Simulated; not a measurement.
# Y2O3Cu2, PBE: a self-consistent calculation at fixed positions

Program: an electronic-structure code (development build), plane waves with its own PAW datasets. The cell is a crystal's, with a point defect. It was generated, and needn't be a real material.

## Input

Lengths are in Å, energies in eV and positions fractional. Keys for the starting density, mixing and convergence are left out.

```yaml
crystal:
  lattice:
    - [1.884752, 3.099352, -0.005742]
    - [-1.777407, 3.037376, 0.062573]
    - [-0.220134, 0.10573, 11.880044]
  atoms:
    - { symbol: "Y", position: [0.996109, 0.028635, 0.001285] }
    - { symbol: "Y", position: [0.999288, 0.979826, 0.502428] }
    - { symbol: O, position: [0.342173, 0.349758, 0.092698] }
    - { symbol: O, position: [0.328888, 0.356334, 0.415534] }
    - { symbol: O, position: [0.650682, 0.635248, 0.91543] }
    - { symbol: Cu, position: [0.308966, 0.338678, 0.241211] }
    - { symbol: Cu, position: [0.694497, 0.668647, 0.74861] }
kpoints:
  mp_grid: { grid: [6, 6, 2], shift: [0.5, 0.0, 0.5] }
magnetization:
  spin_polarized: false
scf:
  occupations: { method: methfessel_paxton, width: 0.0448 }
  lower_state_search: "off"
hamiltonian:
  pseudopotentials: { kind: paw }
  xc: pbe
basis:
  ecutwfc: 420
```

## Result

- Free energy: -22655.2906 eV per cell, -3236.4701 eV per atom (its zero depends on the PAW datasets)
- Energy extrapolated to zero smearing: -22655.2906 eV per cell
- Valence electrons: 78
- k-points at the start of the run: 36
- Spin: not polarised

Electrons near each atom are the smooth valence density's integral over a sphere (radii in Å: Y 1.40, O 0.95, Cu 1.40). The spheres may overlap, only waves up to 11 Å⁻¹ are summed, and the values aren't ionic charges.

| Atom | Electrons |
|---|---|
| Y 1 | 8.98 |
| Y 2 | 8.80 |
| O 3 | 5.73 |
| O 4 | 5.65 |
| O 5 | 5.69 |
| Cu 6 | 18.75 |
| Cu 7 | 18.20 |

Long-wave Fourier components of the smooth valence density, as its integral over the cell times exp(-iG·r), in electrons:

| h k l | d, Å | Re | Im |
|---|---|---|---|
| 0 0 1 | 11.872 | 5.82 | -3.06 |
| 0 0 2 | 5.936 | -10.0 | 1.86 |
| 0 0 3 | 3.957 | -2.91 | -5.09 |
| 1 0 0 | 3.191 | -6.96 | -3.86 |
| 1 0 -1 | 3.100 | 31.0 | 1.26 |
| 0 1 0 | 3.095 | -13.0 | -3.72 |
| 1 1 0 | 3.067 | -12.3 | 4.40 |
| 1 0 1 | 3.064 | -36.2 | 4.08 |
| 0 1 1 | 3.026 | -33.4 | 2.41 |
| 1 1 1 | 2.983 | 28.2 | -4.08 |
| 0 0 4 | 2.968 | 31.2 | 7.72 |
| 0 1 -1 | 2.965 | 27.6 | -1.40 |
| 1 1 -1 | 2.955 | -30.0 | -4.98 |
| 1 0 -2 | 2.838 | 20.8 | -0.24 |

This state isn't known to be the ground state.
